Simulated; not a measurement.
# Sr4Sn2S8, a composed functional: a self-consistent calculation at fixed positions

Program: an electronic-structure code (development build), plane waves with its own PAW datasets. The cell is strained, with displaced atoms. It was generated, and needn't be a real material.

## Input

Lengths are in Å, energies in eV and positions fractional. Keys for the starting density, mixing and convergence are left out.

```yaml
crystal:
  lattice:
    - [-10.007832, -0.03019, 0.027363]
    - [-0.025533, -5.041628, 3.523814]
    - [0.005667, 5.12286, 3.639451]
  atoms:
    - { symbol: Sr, position: [0.004341, 0.196112, 0.194067] }
    - { symbol: Sr, position: [0.501925, 0.228265, 0.181504] }
    - { symbol: Sr, position: [0.735989, 0.483332, 0.866441] }
    - { symbol: Sr, position: [0.258098, 0.831087, 0.46311] }
    - { symbol: Sn, position: [0.745457, 0.877749, 0.425742] }
    - { symbol: Sn, position: [0.236403, 0.471302, 0.898096] }
    - { symbol: S, position: [0.943817, 0.090081, 0.657912] }
    - { symbol: S, position: [0.058123, 0.659312, 0.107633] }
    - { symbol: S, position: [0.564223, 0.109414, 0.655351] }
    - { symbol: S, position: [0.44841, 0.643122, 0.105691] }
    - { symbol: S, position: [0.756371, 0.517238, 0.386777] }
    - { symbol: S, position: [0.24225, 0.375746, 0.488009] }
    - { symbol: S, position: [0.745426, 0.968409, 0.100832] }
    - { symbol: S, position: [0.246179, 0.106726, 0.963005] }
kpoints:
  mp_grid: { grid: [2, 3, 3], shift: [0.5, 0.5, 0.5] }
magnetization:
  spin_polarized: false
scf:
  occupations: { method: gaussian, width: 0.0596 }
  lower_state_search: "off"
hamiltonian:
  pseudopotentials: { kind: paw }
  xc: { exchange: { slater: 0.76, rpbe: 0.24 }, correlation: pbe }
basis:
  ecutwfc: 420
```

## Result

- Free energy: -32436.9840 eV per cell, -2316.9274 eV per atom (its zero depends on the PAW datasets)
- Energy extrapolated to zero smearing: -32436.9840 eV per cell
- Valence electrons: 116
- k-points at the start of the run: 9
- Spin: not polarised

Electrons near each atom are the smooth valence density's integral over a sphere (radii in Å: Sr 1.40, Sn 1.40, S 1.32). The spheres may overlap, only waves up to 11 Å⁻¹ are summed, and the values aren't ionic charges.

| Atom | Electrons |
|---|---|
| Sr 1 | 8.05 |
| Sr 2 | 8.06 |
| Sr 3 | 8.03 |
| Sr 4 | 8.03 |
| Sn 5 | 12.65 |
| Sn 6 | 12.44 |
| S 7 | 5.18 |
| S 8 | 5.35 |
| S 9 | 5.26 |
| S 10 | 5.27 |
| S 11 | 5.48 |
| S 12 | 5.28 |
| S 13 | 5.43 |
| S 14 | 5.35 |

Long-wave Fourier components of the smooth valence density, as its integral over the cell times exp(-iG·r), in electrons:

| h k l | d, Å | Re | Im |
|---|---|---|---|
| 1 0 0 | 10.008 | 0.00 | 0.24 |
| 0 0 1 | 5.918 | 4.85 | -11.9 |
| 0 1 0 | 5.792 | -0.72 | -5.83 |
| 1 0 1 | 5.096 | 6.11 | -10.9 |
| 1 0 -1 | 5.091 | -6.18 | -11.3 |
| 0 1 -1 | 5.081 | -21.5 | -2.35 |
| 1 1 0 | 5.031 | -4.62 | 12.4 |
| 2 0 0 | 5.004 | -26.1 | -4.76 |
| 1 -1 0 | 4.996 | 6.81 | 12.3 |
| 1 1 -1 | 4.542 | 0.57 | 0.32 |
| 1 -1 1 | 4.519 | 1.42 | -3.32 |
| 2 0 1 | 3.823 | 9.93 | -12.6 |
| 2 0 -1 | 3.819 | 7.34 | 7.71 |
| 2 1 0 | 3.802 | 7.41 | -13.7 |

This state isn't known to be the ground state.
